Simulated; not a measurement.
# In4S4, r2SCAN: a self-consistent calculation at fixed positions

Program: an electronic-structure code (development build), plane waves with its own PAW datasets. The cell is a known structure type with other elements put in, then strained and with its atoms displaced. It was generated, and needn't be a real material.

## Input

Lengths are in Å, energies in eV and positions fractional. Keys for the starting density, mixing and convergence are left out.

```yaml
crystal:
  lattice:
    - [1.952088, 3.415315, -0.020731]
    - [-1.939601, 3.408106, -0.002583]
    - [-0.075864, -0.056268, 16.395358]
  atoms:
    - { symbol: In, position: [0.353077, 0.220644, 0.155456] }
    - { symbol: In, position: [0.687662, 0.681912, 0.658949] }
    - { symbol: In, position: [0.39151, 0.308324, 0.349678] }
    - { symbol: In, position: [0.65434, 0.680607, 0.860669] }
    - { symbol: S, position: [0.306978, 0.356203, 0.606705] }
    - { symbol: S, position: [0.725203, 0.657256, 0.102706] }
    - { symbol: S, position: [0.276567, 0.368392, 0.889447] }
    - { symbol: S, position: [0.626757, 0.746196, 0.394855] }
kpoints:
  mp_grid: { grid: [5, 5, 2], shift: [0.5, 0.0, 0.0] }
magnetization:
  spin_polarized: false
scf:
  occupations: { method: cold, width: 0.0547 }
  lower_state_search: "off"
hamiltonian:
  pseudopotentials: { kind: paw }
  xc: r2scan
basis:
  ecutwfc: 500
```

## Result

- Free energy: -26070.6220 eV per cell, -3258.8278 eV per atom (its zero depends on the PAW datasets)
- Energy extrapolated to zero smearing: -26070.6220 eV per cell
- Valence electrons: 76
- k-points at the start of the run: 26
- Spin: not polarised

Electrons near each atom are the smooth valence density's integral over a sphere (radii in Å: In 1.40, S 1.32). The spheres may overlap, only waves up to 11 Å⁻¹ are summed, and the values aren't ionic charges.

| Atom | Electrons |
|---|---|
| In 1 | 11.73 |
| In 2 | 11.59 |
| In 3 | 11.79 |
| In 4 | 11.76 |
| S 5 | 5.50 |
| S 6 | 5.63 |
| S 7 | 5.69 |
| S 8 | 5.70 |

Long-wave Fourier components of the smooth valence density, as the integral over the cell of the density times exp(-iG·r), in electrons:

| h k l | d, Å | Re | Im |
|---|---|---|---|
| 0 0 1 | 16.395 | 0.87 | -0.09 |
| 0 0 2 | 8.197 | -10.2 | 1.15 |
| 0 0 3 | 5.465 | 0.90 | 0.94 |
| 0 0 4 | 4.099 | -42.3 | 4.05 |
| 1 1 0 | 3.412 | -28.5 | -0.76 |
| 1 0 0 | 3.386 | -23.9 | 1.90 |
| 0 1 0 | 3.375 | -14.6 | 0.31 |
| 1 1 -1 | 3.345 | -16.6 | -4.57 |
| 1 1 1 | 3.336 | 11.4 | -3.10 |
| 1 0 -1 | 3.323 | 15.6 | -3.42 |
| 0 1 1 | 3.309 | -17.6 | -5.39 |
| 1 0 1 | 3.308 | -12.6 | 3.92 |
| 0 1 -1 | 3.303 | 18.9 | 6.29 |
| 0 0 5 | 3.279 | -3.53 | -0.18 |

This state isn't known to be the ground state.
